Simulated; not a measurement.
# CoF3Na, PBE +U: a self-consistent calculation at fixed positions

Program: an electronic-structure code (development build), plane waves with its own PAW datasets. The cell is a known structure type with other elements put in, at an estimated volume. It was generated, and needn't be a real material.

## Input

Lengths are in Å, energies in eV and positions fractional. Keys for the starting density, mixing and convergence are left out.

```yaml
crystal:
  lattice:
    - [4.20229246, 0.0, 0.0]
    - [0.0, 4.20229246, 0.0]
    - [0.0, 0.0, 4.20229246]
  atoms:
    - { symbol: Co, position: [0.0, 0.0, 0.0], spin: 3.0 }
    - { symbol: F, position: [0.5, 0.0, 0.0] }
    - { symbol: F, position: [0.0, 0.5, 0.0] }
    - { symbol: F, position: [0.0, 0.0, 0.5] }
    - { symbol: Na, position: [0.5, 0.5, 0.5] }
kpoints:
  mp_grid: { grid: [4, 4, 4], shift: [0.5, 0.5, 0.5] }
magnetization:
  spin_polarized: true
scf:
  occupations: { method: fermi_dirac, width: 0.0454 }
hamiltonian:
  pseudopotentials: { kind: paw }
  xc: pbe
  hubbard:
    projectors: all-electron-ortho-atomic
    sites: [{ species: Co, l: d, u_eff: 5.78 }]
basis:
  ecutwfc: 420
```

## Result

- Free energy: -9038.8732 eV per cell, -1807.7746 eV per atom (its zero depends on the PAW datasets)
- Energy extrapolated to zero smearing: -9038.8732 eV per cell
- Valence electrons: 47
- k-points at the start of the run: 32 (the crystal's symmetry wasn't imposed)
- Spin: collinear
- Total spin moment of the cell: about 3.0 μB

Electrons near each atom are the smooth valence density's integral over a sphere (radii in Å: Co 1.39, F 0.96, Na 1.40). The spheres may overlap, only waves up to 11 Å⁻¹ are summed, and the values aren't ionic charges. The spin moments are the program's own, from other spheres that don't overlap.

| Atom | Electrons | Spin moment, μB |
|---|---|---|
| Co 1 | 16.14 | 2.68 |
| F 2 | 6.70 | 0.04 |
| F 3 | 6.70 | 0.04 |
| F 4 | 6.70 | 0.04 |
| Na 5 | 8.07 | 0.00 |

Eigenvalues of the Hubbard occupation matrices (spin up; spin down):

- Co 1 3d: 1.00 1.00 1.00 1.00 1.00; 0.03 0.07 0.07 1.00 1.00

Long-wave Fourier components of the smooth valence density, as the integral over the cell of the density times exp(-iG·r), in electrons:

| h k l | d, Å | Re | Im |
|---|---|---|---|
| 0 0 1 | 4.202 | 13.0 | 0.00 |
| 0 1 0 | 4.202 | 13.0 | 0.00 |
| 1 0 0 | 4.202 | 13.0 | 0.00 |
| 0 1 1 | 2.971 | 13.4 | 0.00 |
| 0 1 -1 | 2.971 | 13.4 | 0.00 |
| 1 0 1 | 2.971 | 13.4 | 0.00 |
| 1 0 -1 | 2.971 | 13.4 | 0.00 |
| 1 1 0 | 2.971 | 13.4 | 0.00 |
| 1 -1 0 | 2.971 | 13.4 | 0.00 |
| 1 1 1 | 2.426 | -9.34 | 0.00 |
| 1 1 -1 | 2.426 | -9.37 | 0.00 |
| 1 -1 1 | 2.426 | -9.37 | 0.00 |
| 1 -1 -1 | 2.426 | -9.37 | 0.00 |
| 0 0 2 | 2.101 | 28.1 | 0.00 |

This state isn't known to be the ground state.
